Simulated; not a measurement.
# BrH3Al2, r2SCAN: a self-consistent calculation at fixed positions

Program: an electronic-structure code (development build), plane waves with its own PAW datasets. The cell is a known structure type with other elements put in, then strained and with its atoms displaced. It was generated, and needn't be a real material.

## Input

Lengths are in Å, energies in eV and positions fractional. Keys for the starting density, mixing and convergence are left out.

```yaml
crystal:
  lattice:
    - [1.882422, 3.335437, 0.004572]
    - [-1.874762, 3.331015, 0.029052]
    - [-0.041512, 0.03292, 6.580006]
  atoms:
    - { symbol: Br, position: [0.020394, 0.982977, 0.476403] }
    - { symbol: H, position: [0.36747, 0.399094, 0.171404] }
    - { symbol: H, position: [0.62851, 0.693466, 0.849949] }
    - { symbol: H, position: [0.926281, 0.014726, 0.999959] }
    - { symbol: Al, position: [0.275859, 0.353624, 0.798146] }
    - { symbol: Al, position: [0.684931, 0.763519, 0.164954] }
kpoints:
  mp_grid: { grid: [6, 6, 3], shift: [0.5, 0.5, 0.5] }
magnetization:
  spin_polarized: false
scf:
  occupations: { method: fermi_dirac, width: 0.0163 }
  lower_state_search: "off"
hamiltonian:
  pseudopotentials: { kind: paw }
  xc: r2scan
basis:
  ecutwfc: 500
```

## Result

- Free energy: -3919.2397 eV per cell, -653.2066 eV per atom (its zero depends on the PAW datasets)
- Energy extrapolated to zero smearing: -3919.2385 eV per cell
- Valence electrons: 16
- k-points at the start of the run: 54
- Spin: not polarised

Electrons near each atom are the smooth valence density's integral over a sphere (radii in Å: Br 1.40, H 0.66, Al 1.40). The spheres may overlap, only waves up to 11 Å⁻¹ are summed, and the values aren't ionic charges.

| Atom | Electrons |
|---|---|
| Br 1 | 6.09 |
| H 2 | 0.59 |
| H 3 | 0.60 |
| H 4 | 0.62 |
| Al 5 | 1.60 |
| Al 6 | 1.69 |

Long-wave Fourier components of the smooth valence density, as its integral over the cell times exp(-iG·r), in electrons:

| h k l | d, Å | Re | Im |
|---|---|---|---|
| 0 0 1 | 6.579 | -2.13 | -0.74 |
| 1 1 0 | 3.333 | 2.90 | 0.59 |
| 0 0 2 | 3.290 | 2.66 | 0.87 |
| 1 0 0 | 3.276 | 2.64 | -0.12 |
| 0 1 0 | 3.270 | 2.92 | 0.64 |
| 1 1 1 | 2.986 | -1.78 | -0.34 |
| 1 1 -1 | 2.961 | -3.32 | 1.05 |
| 0 1 1 | 2.947 | -2.72 | -0.42 |
| 1 0 -1 | 2.940 | -2.29 | 1.12 |
| 1 0 1 | 2.925 | -2.93 | 0.48 |
| 0 1 -1 | 2.909 | -2.00 | 0.25 |
| 1 1 2 | 2.353 | 3.03 | 0.22 |
| 0 1 2 | 2.338 | 1.55 | 0.80 |
| 1 1 -2 | 2.330 | 1.06 | -0.09 |

This state isn't known to be the ground state.
